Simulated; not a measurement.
# Cs8Te8Mn4, PBE +U: a self-consistent calculation at fixed positions

Program: an electronic-structure code (development build), plane waves with its own PAW datasets. The cell is a slab in vacuum. It was generated, and needn't be a real material.

## Input

Lengths are in Å, energies in eV and positions fractional. Keys for the starting density, mixing and convergence are left out.

```yaml
crystal:
  lattice:
    - [7.792462, 0.0, 0.0]
    - [3.903728, 8.1516, 0.0]
    - [0.0, 0.0, 24.391487]
  atoms:
    - { symbol: Cs, position: [0.25888, 0.137592, 0.109472] }
    - { symbol: Cs, position: [0.446964, 0.765048, 0.378432] }
    - { symbol: Cs, position: [0.835194, 0.657136, 0.03792] }
    - { symbol: Cs, position: [0.030106, 0.264074, 0.29579] }
    - { symbol: Cs, position: [0.591928, 0.473425, 0.168882] }
    - { symbol: Cs, position: [0.784146, 0.088684, 0.428936] }
    - { symbol: Cs, position: [0.683858, 0.945512, 0.242207] }
    - { symbol: Cs, position: [0.890108, 0.579742, 0.502677] }
    - { symbol: Te, position: [0.283775, 0.708557, 0.057619] }
    - { symbol: Te, position: [0.486776, 0.382772, 0.316238] }
    - { symbol: Te, position: [0.786866, 0.069617, 0.100786] }
    - { symbol: Te, position: [0.952925, 0.688888, 0.358579] }
    - { symbol: Te, position: [0.244663, 0.89484, 0.225916] }
    - { symbol: Te, position: [0.406159, 0.532962, 0.49492] }
    - { symbol: Te, position: [0.02876, 0.581924, 0.179351] }
    - { symbol: Te, position: [0.220319, 0.170673, 0.434667] }
    - { symbol: Mn, position: [0.107357, 0.768305, 0.14433], spin: 4.5 }
    - { symbol: Mn, position: [0.257741, 0.450847, 0.395899], spin: 4.5 }
    - { symbol: Mn, position: [0.029123, 0.966798, 0.008312], spin: 4.5 }
    - { symbol: Mn, position: [0.188257, 0.614411, 0.272623], spin: 4.5 }
kpoints:
  mp_grid: { grid: [3, 3, 1], shift: [0.5, 0.5, 0.0] }
magnetization:
  spin_polarized: true
scf:
  occupations: { method: cold, width: 0.1274 }
hamiltonian:
  pseudopotentials: { kind: paw }
  xc: pbe
  hubbard:
    sites: [{ species: Mn, l: d, u_eff: 2.15 }]
    projectors: all-electron-ortho-atomic
basis:
  ecutwfc: 420
```

## Result

- Free energy: -116808.5844 eV per cell, -5840.4292 eV per atom (its zero depends on the PAW datasets)
- Energy extrapolated to zero smearing: -116808.5865 eV per cell
- Valence electrons: 260
- k-points at the start of the run: 5
- Spin: collinear

Electrons near each atom are the smooth valence density's integral over a sphere (radii in Å: Cs 1.40, Te 1.40, Mn 1.40). The spheres may overlap, only waves up to 11 Å⁻¹ are summed, and the values aren't ionic charges. The spin moments are the program's own, from other spheres that don't overlap.

| Atom | Electrons | Spin moment, μB |
|---|---|---|
| Cs 1 | 6.69 | 0.00 |
| Cs 2 | 6.71 | 0.00 |
| Cs 3 | 6.69 | 0.00 |
| Cs 4 | 6.71 | 0.00 |
| Cs 5 | 6.70 | 0.00 |
| Cs 6 | 6.68 | 0.00 |
| Cs 7 | 6.70 | 0.00 |
| Cs 8 | 6.68 | 0.00 |
| Te 9 | 14.29 | -0.02 |
| Te 10 | 14.30 | 0.00 |
| Te 11 | 14.14 | -0.03 |
| Te 12 | 14.28 | 0.00 |
| Te 13 | 14.20 | 0.01 |
| Te 14 | 14.06 | -0.21 |
| Te 15 | 14.47 | 0.01 |
| Te 16 | 14.11 | -0.11 |
| Mn 17 | 14.58 | 3.65 |
| Mn 18 | 14.08 | 4.12 |
| Mn 19 | 13.78 | -4.47 |
| Mn 20 | 14.04 | -4.16 |

Long-wave Fourier components of the smooth valence density, as its integral over the cell times exp(-iG·r), in electrons:

| h k l | d, Å | Re | Im |
|---|---|---|---|
| 0 0 1 | 24.392 | -5.52 | -157 |
| 0 0 2 | 12.196 | 8.11 | -1.05 |
| 0 1 0 | 8.152 | -23.9 | 41.5 |
| 0 0 3 | 8.130 | -4.20 | -47.5 |
| 0 1 1 | 7.731 | 69.8 | 45.1 |
| 0 1 -1 | 7.731 | 16.6 | 11.9 |
| 1 1 0 | 7.033 | 36.1 | 52.4 |
| 1 0 0 | 7.028 | 35.2 | -57.2 |
| 0 1 2 | 6.777 | 35.3 | -30.4 |
| 0 1 -2 | 6.777 | -17.0 | 16.4 |
| 1 1 1 | 6.758 | 69.9 | -18.4 |
| 1 1 -1 | 6.758 | -6.98 | 11.9 |
| 1 0 1 | 6.753 | -9.23 | -8.68 |
| 1 0 -1 | 6.753 | 66.5 | 34.3 |

This state isn't known to be the ground state.
